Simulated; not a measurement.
# Rb6H6, a composed functional: a self-consistent calculation at fixed positions

Program: an electronic-structure code (development build), plane waves with its own PAW datasets. The cell is a slab in vacuum. It was generated, and needn't be a real material.

## Input

Lengths are in Å, energies in eV and positions fractional. Keys for the starting density, mixing and convergence are left out.

```yaml
crystal:
  lattice:
    - [4.321673, 0.0, 0.0]
    - [-0.045864, -4.279489, 0.0]
    - [0.0, 0.0, 27.389597]
  atoms:
    - { symbol: Rb, position: [0.766478, 0.174381, 0.052843] }
    - { symbol: Rb, position: [0.18508, 0.665281, 0.175524] }
    - { symbol: Rb, position: [0.730003, 0.223168, 0.285254] }
    - { symbol: Rb, position: [0.226875, 0.683353, 0.390795] }
    - { symbol: Rb, position: [0.796498, 0.22732, 0.496493] }
    - { symbol: Rb, position: [0.181741, 0.734896, 0.608721] }
    - { symbol: H, position: [0.194935, 0.761031, 0.058964] }
    - { symbol: H, position: [0.742428, 0.236963, 0.169387] }
    - { symbol: H, position: [0.19518, 0.760915, 0.276281] }
    - { symbol: H, position: [0.694641, 0.227533, 0.384887] }
    - { symbol: H, position: [0.223843, 0.709784, 0.488041] }
    - { symbol: H, position: [0.698942, 0.250655, 0.615086] }
kpoints:
  mp_grid: { grid: [4, 4, 1], shift: [0.0, 0.5, 0.0] }
magnetization:
  spin_polarized: false
scf:
  occupations: { method: fermi_dirac }
  lower_state_search: "off"
hamiltonian:
  pseudopotentials: { kind: paw }
  xc: { exchange: { rpw86: 0.46, rpbe: 0.54 }, correlation: pbesol }
basis:
  ecutwfc: 420
```

## Result

- Free energy: -19867.7103 eV per cell, -1655.6425 eV per atom (its zero depends on the PAW datasets)
- Energy extrapolated to zero smearing: -19867.7102 eV per cell
- Valence electrons: 60
- k-points at the start of the run: 8
- Spin: not polarised

Electrons near each atom are the smooth valence density's integral over a sphere (radii in Å: Rb 1.40, H 0.66). The spheres may overlap, only waves up to 11 Å⁻¹ are summed, and the values aren't ionic charges.

| Atom | Electrons |
|---|---|
| Rb 1 | 7.45 |
| Rb 2 | 7.46 |
| Rb 3 | 7.46 |
| Rb 4 | 7.46 |
| Rb 5 | 7.45 |
| Rb 6 | 7.44 |
| H 7 | 0.60 |
| H 8 | 0.61 |
| H 9 | 0.61 |
| H 10 | 0.62 |
| H 11 | 0.62 |
| H 12 | 0.59 |

Long-wave Fourier components of the smooth valence density, as its integral over the cell times exp(-iG·r), in electrons:

| h k l | d, Å | Re | Im |
|---|---|---|---|
| 0 0 1 | 27.390 | -13.4 | -22.1 |
| 0 0 2 | 13.695 | 6.41 | -9.28 |
| 0 0 3 | 9.130 | 0.93 | 0.17 |
| 0 0 4 | 6.847 | -2.65 | -5.83 |
| 0 0 5 | 5.478 | 5.03 | -7.14 |
| 0 0 6 | 4.565 | 0.98 | -0.54 |
| 1 0 0 | 4.321 | 7.32 | 0.77 |
| 0 1 0 | 4.279 | -1.31 | -0.57 |
| 1 0 1 | 4.269 | 0.19 | 2.96 |
| 1 0 -1 | 4.269 | -3.84 | 5.04 |
| 0 1 1 | 4.228 | 0.06 | -1.59 |
| 0 1 -1 | 4.228 | 5.21 | -4.96 |
| 1 0 2 | 4.121 | -0.09 | 0.56 |
| 1 0 -2 | 4.121 | 4.26 | 8.51 |

This state isn't known to be the ground state.
